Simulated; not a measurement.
# Ba2Zn2P2F2, PBEsol with spin-orbit coupling: a self-consistent calculation at fixed positions

Program: an electronic-structure code (development build), plane waves with its own PAW datasets. The cell is strained, with displaced atoms. It was generated, and needn't be a real material.

## Input

Lengths are in Å, energies in eV and positions fractional. Keys for the starting density, mixing and convergence are left out.

```yaml
crystal:
  lattice:
    - [4.174702, 0.009888, -0.00555]
    - [0.009888, 4.199956, 0.01428]
    - [-0.012629, 0.032494, 9.668144]
  atoms:
    - { symbol: Ba, position: [0.226728, 0.292274, 0.329997] }
    - { symbol: Ba, position: [0.7582, 0.728311, 0.662684] }
    - { symbol: Zn, position: [0.241015, 0.752515, 0.008928] }
    - { symbol: Zn, position: [0.775469, 0.234726, 0.002967] }
    - { symbol: P, position: [0.753664, 0.751028, 0.148274] }
    - { symbol: P, position: [0.245611, 0.243789, 0.849135] }
    - { symbol: F, position: [0.270155, 0.756048, 0.503431] }
    - { symbol: F, position: [0.746072, 0.267983, 0.496397] }
kpoints:
  mp_grid: { grid: [4, 4, 2], shift: [0.5, 0.5, 0.0] }
magnetization:
  noncollinear: true
  spin_orbit: true
scf:
  occupations: { method: fermi_dirac }
hamiltonian:
  pseudopotentials: { kind: paw_fr }
  xc: pbesol
basis:
  ecutwfc: 420
```

## Result

- Free energy: -21386.9704 eV per cell, -2673.3713 eV per atom (its zero depends on the PAW datasets)
- Energy extrapolated to zero smearing: -21386.9704 eV per cell
- Valence electrons: 68
- k-points at the start of the run: 16
- Spin: spinor wavefunctions, with every site's spin moment under 0.01 μB

Electrons near each atom are the smooth valence density's integral over a sphere (radii in Å: Ba 1.40, Zn 1.40, P 1.39, F 0.96). The spheres may overlap, only waves up to 11 Å⁻¹ are summed, and the values aren't ionic charges.

| Atom | Electrons |
|---|---|
| Ba 1 | 7.36 |
| Ba 2 | 7.36 |
| Zn 3 | 11.29 |
| Zn 4 | 11.29 |
| P 5 | 4.54 |
| P 6 | 4.46 |
| F 7 | 6.69 |
| F 8 | 6.69 |

Long-wave Fourier components of the smooth valence density, as its integral over the cell times exp(-iG·r), in electrons:

| h k l | d, Å | Re | Im |
|---|---|---|---|
| 0 0 1 | 9.668 | 5.81 | -1.00 |
| 0 0 2 | 4.834 | 24.9 | -1.81 |
| 0 1 0 | 4.200 | -1.44 | 0.23 |
| 1 0 0 | 4.175 | 2.40 | 0.00 |
| 0 1 1 | 3.862 | -1.26 | 0.41 |
| 0 1 -1 | 3.843 | 6.37 | -0.88 |
| 1 0 -1 | 3.836 | 6.67 | 0.14 |
| 1 0 1 | 3.829 | -1.52 | -0.81 |
| 0 0 3 | 3.223 | 9.65 | -1.52 |
| 0 1 2 | 3.181 | 12.8 | -0.09 |
| 1 0 -2 | 3.164 | -8.61 | 0.11 |
| 0 1 -2 | 3.160 | -10.1 | 0.71 |
| 1 0 2 | 3.155 | 9.69 | 0.53 |
| 1 1 0 | 2.968 | 17.4 | -1.53 |

This state isn't known to be the ground state.
